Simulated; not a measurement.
# BC2N, PBE: a self-consistent calculation at fixed positions

Program: an electronic-structure code (development build), plane waves with its own PAW datasets. The cell is strained, with displaced atoms. It was generated, and needn't be a real material.

## Input

Lengths are in Å, energies in eV and positions fractional. Keys for the starting density, mixing and convergence are left out.

```yaml
crystal:
  lattice:
    - [2.516773, -0.020101, 0.00656]
    - [-0.019897, 2.517476, 0.04153]
    - [0.009309, 0.059532, 3.621254]
  atoms:
    - { symbol: B, position: [0.509801, 0.014208, 0.137135] }
    - { symbol: C, position: [0.001959, 0.010301, 0.87087] }
    - { symbol: C, position: [0.979584, 0.469832, 0.620606] }
    - { symbol: "N", position: [0.499863, 0.495146, 0.400773] }
kpoints:
  mp_grid: { grid: [7, 7, 5], shift: [0.5, 0.0, 0.5] }
magnetization:
  spin_polarized: false
scf:
  occupations: { method: cold, width: 0.0118 }
  lower_state_search: "off"
hamiltonian:
  pseudopotentials: { kind: paw }
  xc: pbe
basis:
  ecutwfc: 420
```

## Result

- Free energy: -1041.6499 eV per cell, -260.4125 eV per atom (its zero depends on the PAW datasets)
- Energy extrapolated to zero smearing: -1041.6499 eV per cell
- Valence electrons: 16
- k-points at the start of the run: 123
- Spin: not polarised

Electrons near each atom are the smooth valence density's integral over a sphere (radii in Å: B 1.15, C 1.06, N 1.02). The spheres may overlap, only waves up to 11 Å⁻¹ are summed, and the values aren't ionic charges.

| Atom | Electrons |
|---|---|
| B 1 | 4.24 |
| C 2 | 4.71 |
| C 3 | 4.77 |
| N 4 | 5.56 |

Long-wave Fourier components of the smooth valence density, as the integral over the cell of the density times exp(-iG·r), in electrons:

| h k l | d, Å | Re | Im |
|---|---|---|---|
| 0 0 1 | 3.620 | -1.76 | 0.38 |
| 1 0 0 | 2.517 | -0.13 | 0.27 |
| 0 1 0 | 2.516 | -1.48 | -0.65 |
| 0 1 1 | 2.099 | 4.48 | 1.10 |
| 1 0 1 | 2.072 | 1.38 | 3.69 |
| 1 0 -1 | 2.061 | 1.52 | -3.85 |
| 0 1 -1 | 2.035 | 3.90 | -0.85 |
| 0 0 2 | 1.810 | 0.47 | 1.35 |
| 1 -1 0 | 1.794 | 1.43 | 0.07 |
| 1 1 0 | 1.765 | 1.42 | -0.27 |
| 1 -1 -1 | 1.620 | -0.16 | 0.71 |
| 1 1 1 | 1.604 | -0.04 | -0.53 |
| 1 -1 1 | 1.595 | -0.39 | -0.63 |
| 1 1 -1 | 1.570 | -0.54 | 0.73 |

This state isn't known to be the ground state.
